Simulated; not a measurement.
# K2PtS2, a composed functional: a self-consistent calculation at fixed positions

Program: an electronic-structure code (development build), plane waves with its own PAW datasets. The cell is strained, with displaced atoms. It was generated, and needn't be a real material.

## Input

Lengths are in Å, energies in eV and positions fractional. Keys for the starting density, mixing and convergence are left out.

```yaml
crystal:
  lattice:
    - [-0.017792, 0.044249, 3.648649]
    - [4.681695, -3.317892, 1.757473]
    - [4.839657, 3.503399, -1.80391]
  atoms:
    - { symbol: K, position: [0.523595, 0.637984, 0.700456] }
    - { symbol: K, position: [0.465152, 0.336647, 0.309683] }
    - { symbol: Pt, position: [0.944753, 0.016844, 0.049404] }
    - { symbol: S, position: [0.756885, 0.737374, 0.243982] }
    - { symbol: S, position: [0.317183, 0.199845, 0.759411] }
kpoints:
  mp_grid: { grid: [6, 4, 3], shift: [0.0, 0.0, 0.0] }
magnetization:
  spin_polarized: false
scf:
  occupations: { method: fermi_dirac }
  lower_state_search: "off"
hamiltonian:
  pseudopotentials: { kind: paw }
  xc: { exchange: r2scan, correlation: pbe }
basis:
  ecutwfc: 500
```

## Result

- Free energy: -17435.8632 eV per cell, -3487.1726 eV per atom (its zero depends on the PAW datasets)
- Energy extrapolated to zero smearing: -17435.8629 eV per cell
- Valence electrons: 48
- k-points at the start of the run: 38
- Spin: not polarised

Electrons near each atom are the smooth valence density's integral over a sphere (radii in Å: K 1.40, Pt 1.40, S 1.32). The spheres may overlap, only waves up to 11 Å⁻¹ are summed, and the values aren't ionic charges.

| Atom | Electrons |
|---|---|
| K 1 | 7.88 |
| K 2 | 7.91 |
| Pt 3 | 17.05 |
| S 4 | 5.49 |
| S 5 | 5.45 |

Long-wave Fourier components of the smooth valence density, as the integral over the cell of the density times exp(-iG·r), in electrons:

| h k l | d, Å | Re | Im |
|---|---|---|---|
| 0 0 1 | 5.673 | 10.2 | -4.57 |
| 0 1 0 | 5.462 | 7.89 | -2.09 |
| 0 1 1 | 4.758 | 14.2 | -4.63 |
| 0 1 -1 | 3.430 | 16.3 | 2.31 |
| 1 0 -1 | 3.418 | 8.84 | 9.31 |
| 1 1 0 | 3.394 | 9.98 | 3.67 |
| 1 0 0 | 3.255 | -0.76 | 3.84 |
| 1 1 -1 | 3.188 | -0.50 | 4.44 |
| 0 1 2 | 2.924 | 17.2 | -6.73 |
| 0 0 2 | 2.837 | -3.79 | -5.47 |
| 0 2 1 | 2.836 | 18.9 | -3.46 |
| 0 2 0 | 2.731 | 2.84 | -4.19 |
| 1 1 1 | 2.698 | 15.8 | -0.20 |
| 1 0 -2 | 2.683 | 11.7 | 8.46 |

This state isn't known to be the ground state.
